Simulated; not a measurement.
# PTb, PBE: a self-consistent calculation at fixed positions

Program: an electronic-structure code (development build), plane waves with its own PAW datasets. The cell is a known structure type with other elements put in, then strained and with its atoms displaced. It was generated, and needn't be a real material.

## Input

Lengths are in Å, energies in eV and positions fractional. Keys for the starting density, mixing and convergence are left out.

```yaml
crystal:
  lattice:
    - [-0.010615, 2.904216, 2.897017]
    - [2.869404, 0.06458, 2.821823]
    - [2.931617, 2.891234, 0.002367]
  atoms:
    - { symbol: P, position: [0.495118, 0.504212, 0.502786] }
    - { symbol: Tb, position: [0.016804, 0.982845, 0.01656] }
kpoints:
  mp_grid: { grid: [5, 6, 5], shift: [0.5, 0.0, 0.0] }
magnetization:
  spin_polarized: false
scf:
  occupations: { method: cold, width: 0.0174 }
  lower_state_search: "off"
hamiltonian:
  pseudopotentials: { kind: paw }
  xc: pbe
basis:
  ecutwfc: 420
```

## Result

- Free energy: -10696.7172 eV per cell, -5348.3586 eV per atom (its zero depends on the PAW datasets)
- Energy extrapolated to zero smearing: -10696.7169 eV per cell
- Valence electrons: 24
- k-points at the start of the run: 76
- Spin: not polarised

Electrons near each atom are the smooth valence density's integral over a sphere (radii in Å: P 1.39, Tb 1.40). The spheres may overlap, only waves up to 11 Å⁻¹ are summed, and the values aren't ionic charges.

| Atom | Electrons |
|---|---|
| P 1 | 4.53 |
| Tb 2 | 16.82 |

Long-wave Fourier components of the smooth valence density, as its integral over the cell times exp(-iG·r), in electrons:

| h k l | d, Å | Re | Im |
|---|---|---|---|
| 1 0 0 | 3.359 | 10.2 | -1.41 |
| 1 1 1 | 3.343 | 10.2 | -1.25 |
| 0 0 1 | 3.338 | 10.2 | -1.27 |
| 0 1 0 | 3.243 | 10.1 | 1.39 |
| 0 1 1 | 2.905 | 13.0 | -0.04 |
| 1 0 1 | 2.864 | 12.6 | -2.29 |
| 1 1 0 | 2.857 | 12.8 | 0.03 |
| 1 0 -1 | 2.063 | 8.38 | 0.00 |
| 1 1 2 | 2.058 | 8.18 | -1.64 |
| 2 1 1 | 2.051 | 8.12 | -1.63 |
| 1 -1 0 | 2.021 | 7.95 | -1.63 |
| 1 2 1 | 2.011 | 8.06 | 0.04 |
| 0 1 -1 | 1.996 | 7.78 | 1.61 |
| 0 1 2 | 1.764 | 6.39 | -0.65 |

This state isn't known to be the ground state.
